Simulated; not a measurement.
# B2Co3Hf, PBE: a self-consistent calculation at fixed positions

Program: an electronic-structure code (development build), plane waves with its own PAW datasets. The cell matches entry 1511014 of the Crystallography Open Database, at 0.991 times its volume per atom.

## Input

Lengths are in Å, energies in eV and positions fractional. Keys for the starting density, mixing and convergence are left out.

```yaml
crystal:
  lattice:
    - [2.413042, 4.179508, 0.0]
    - [-2.413042, 4.179508, 0.0]
    - [0.0, 0.0, 3.02727]
  atoms:
    - { symbol: B, position: [0.3333, 0.3334, 0.0] }
    - { symbol: B, position: [0.6666, 0.6667, 0.0] }
    - { symbol: Co, position: [0.5, 0.5, 0.5] }
    - { symbol: Co, position: [0.5, 0.0, 0.5] }
    - { symbol: Co, position: [0.0, 0.5, 0.5] }
    - { symbol: Hf, position: [0.0, 0.0, 0.0] }
kpoints:
  mp_grid: { grid: [4, 4, 6], shift: [0.0, 0.0, 0.0] }
magnetization:
  spin_polarized: false
scf:
  occupations: { method: fermi_dirac }
  lower_state_search: "off"
hamiltonian:
  pseudopotentials: { kind: paw }
  xc: pbe
basis:
  ecutwfc: 420
```

## Result

- Free energy: -31415.1724 eV per cell, -5235.8621 eV per atom (its zero depends on the PAW datasets)
- Energy extrapolated to zero smearing: -31415.1296 eV per cell
- Valence electrons: 83
- k-points at the start of the run: 28
- Spin: not polarised

Electrons near each atom are the smooth valence density's integral over a sphere (radii in Å: B 1.15, Co 1.39, Hf 1.40). The spheres may overlap, only waves up to 11 Å⁻¹ are summed, and the values aren't ionic charges.

| Atom | Electrons |
|---|---|
| B 1 | 3.19 |
| B 2 | 3.19 |
| Co 3 | 17.61 |
| Co 4 | 17.61 |
| Co 5 | 17.61 |
| Hf 6 | 23.95 |

Long-wave Fourier components of the smooth valence density, as its integral over the cell times exp(-iG·r), in electrons:

| h k l | d, Å | Re | Im |
|---|---|---|---|
| 0 1 0 | 4.179 | 4.25 | 0.00 |
| 1 0 0 | 4.179 | 4.25 | 0.00 |
| 1 1 0 | 4.179 | 4.26 | 0.00 |
| 0 0 1 | 3.027 | -17.8 | 0.00 |
| 0 1 1 | 2.452 | 25.1 | 0.00 |
| 0 1 -1 | 2.452 | 25.1 | 0.00 |
| 1 0 1 | 2.452 | 25.1 | 0.00 |
| 1 0 -1 | 2.452 | 25.1 | 0.00 |
| 1 1 1 | 2.452 | 25.1 | 0.00 |
| 1 1 -1 | 2.452 | 25.1 | 0.00 |
| 1 -1 0 | 2.413 | 5.34 | 0.00 |
| 1 2 0 | 2.413 | 5.34 | 0.00 |
| 2 1 0 | 2.413 | 5.34 | 0.00 |
| 0 2 0 | 2.090 | 41.8 | 0.00 |

This state isn't known to be the ground state.
